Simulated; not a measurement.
# Sr2Te4P4, a composed functional: a self-consistent calculation at fixed positions

Program: an electronic-structure code (development build), plane waves with its own PAW datasets. The cell is a known structure type with other elements put in, at an estimated volume. It was generated, and needn't be a real material.

## Input

Lengths are in Å, energies in eV and positions fractional. Keys for the starting density, mixing and convergence are left out.

```yaml
crystal:
  lattice:
    - [2.148563, 3.721419, 0.0]
    - [-2.148563, 3.721419, 0.0]
    - [0.0, 0.0, 18.693469]
  atoms:
    - { symbol: Sr, position: [0.0, 0.0, 0.5] }
    - { symbol: Sr, position: [0.0, 0.0, 0.0] }
    - { symbol: Te, position: [0.6667, 0.6666, 0.32753] }
    - { symbol: Te, position: [0.3334, 0.3333, 0.82753] }
    - { symbol: Te, position: [0.6667, 0.6666, 0.17247] }
    - { symbol: Te, position: [0.3333, 0.3333, 0.67247] }
    - { symbol: P, position: [0.3333, 0.3334, 0.39116] }
    - { symbol: P, position: [0.6666, 0.6667, 0.89116] }
    - { symbol: P, position: [0.3333, 0.3334, 0.10884] }
    - { symbol: P, position: [0.6667, 0.6667, 0.60884] }
kpoints:
  mp_grid: { grid: [5, 5, 1], shift: [0.0, 0.0, 0.5] }
magnetization:
  spin_polarized: false
scf:
  occupations: { method: fermi_dirac }
  lower_state_search: "off"
hamiltonian:
  pseudopotentials: { kind: paw }
  xc:
    exchange: { pbe: { weight: 1.0, kappa: 1.149, mu: 0.2363 } }
    correlation: pbe
basis:
  ecutwfc: 420
```

## Result

- Free energy: -38162.7523 eV per cell, -3816.2752 eV per atom (its zero depends on the PAW datasets)
- Energy extrapolated to zero smearing: -38162.5606 eV per cell
- Valence electrons: 104
- k-points at the start of the run: 9
- Spin: not polarised

Electrons near each atom are the smooth valence density's integral over a sphere (radii in Å: Sr 1.40, Te 1.40, P 1.39). The spheres may overlap, only waves up to 11 Å⁻¹ are summed, and the values aren't ionic charges.

| Atom | Electrons |
|---|---|
| Sr 1 | 8.01 |
| Sr 2 | 8.01 |
| Te 3 | 13.99 |
| Te 4 | 13.99 |
| Te 5 | 13.99 |
| Te 6 | 13.99 |
| P 7 | 4.33 |
| P 8 | 4.33 |
| P 9 | 4.33 |
| P 10 | 4.33 |

Long-wave Fourier components of the smooth valence density, as its integral over the cell times exp(-iG·r), in electrons:

| h k l | d, Å | Re | Im |
|---|---|---|---|
| 0 0 2 | 9.347 | -12.0 | 0.00 |
| 0 0 4 | 4.673 | -16.9 | 0.00 |
| 0 1 0 | 3.721 | -15.7 | -0.01 |
| 1 0 0 | 3.721 | -15.7 | 0.00 |
| 1 1 0 | 3.721 | -15.7 | 0.00 |
| 0 1 1 | 3.650 | 27.6 | 0.01 |
| 0 1 -1 | 3.650 | -27.6 | -0.01 |
| 1 0 1 | 3.650 | 27.6 | -0.01 |
| 1 0 -1 | 3.650 | -27.6 | 0.01 |
| 1 1 1 | 3.650 | -27.6 | -0.01 |
| 1 1 -1 | 3.650 | 27.6 | 0.01 |
| 0 1 2 | 3.458 | 21.4 | 0.00 |
| 0 1 -2 | 3.458 | 21.4 | 0.00 |
| 1 0 2 | 3.458 | 21.4 | -0.01 |

This state isn't known to be the ground state.
